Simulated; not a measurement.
# Pt2, r2SCANh: a self-consistent calculation at fixed positions

Program: an electronic-structure code (development build), plane waves with its own PAW datasets. The system is an isolated atom, molecule or cluster in a periodic box.

## Input

Lengths are in Å, energies in eV and positions fractional. Keys for the starting density, mixing and convergence are left out.

```yaml
crystal:
  lattice:
    - [12.36977, 0.0, 0.0]
    - [0.0, 12.36977, 0.0]
    - [0.0, 0.0, 12.36977]
  atoms:
    - { symbol: Pt, position: [0.5, 0.5, 0.40154723], spin: 1.0 }
    - { symbol: Pt, position: [0.5, 0.5, 0.59845277], spin: 1.0 }
kpoints:
  mp_grid: { grid: [1, 1, 1], shift: [0, 0, 0] }
magnetization:
  spin_polarized: true
scf:
  occupations: { method: gaussian, width: 0.069 }
hamiltonian:
  pseudopotentials: { kind: paw }
  xc: r2scanh
basis:
  ecutwfc: 500
```

## Result

- Free energy: -25063.0179 eV per cell, -12531.5089 eV per atom (its zero depends on the PAW datasets)
- Valence electrons: 36
- k-points at the start of the run: 1
- Spin: collinear
- Total spin moment of the cell: about 2.0 μB

Electrons near each atom are the smooth valence density's integral over a sphere (radii in Å: Pt 1.40). The spheres may overlap, only waves up to 11 Å⁻¹ are summed, and the values aren't ionic charges. The spin moments are the program's own, from other spheres that don't overlap.

| Atom | Electrons | Spin moment, μB |
|---|---|---|
| Pt 1 | 16.66 | 0.88 |
| Pt 2 | 16.66 | 0.88 |

Long-wave Fourier components of the smooth valence density, as its integral over the cell times exp(-iG·r), in electrons:

| h k l | d, Å | Re | Im |
|---|---|---|---|
| 0 0 1 | 12.370 | -28.6 | 0.00 |
| 0 1 0 | 12.370 | -34.8 | 0.00 |
| 1 0 0 | 12.370 | -34.8 | 0.00 |
| 0 1 1 | 8.747 | 27.6 | 0.00 |
| 0 1 -1 | 8.747 | 27.6 | 0.00 |
| 1 0 1 | 8.747 | 27.6 | 0.00 |
| 1 0 -1 | 8.747 | 27.6 | 0.00 |
| 1 1 0 | 8.747 | 33.6 | 0.00 |
| 1 -1 0 | 8.747 | 33.6 | 0.00 |
| 1 1 1 | 7.142 | -26.7 | 0.00 |
| 1 1 -1 | 7.142 | -26.7 | 0.00 |
| 1 -1 1 | 7.142 | -26.7 | 0.00 |
| 1 -1 -1 | 7.142 | -26.7 | 0.00 |
| 0 0 2 | 6.185 | 10.9 | 0.00 |

This state isn't known to be the ground state.
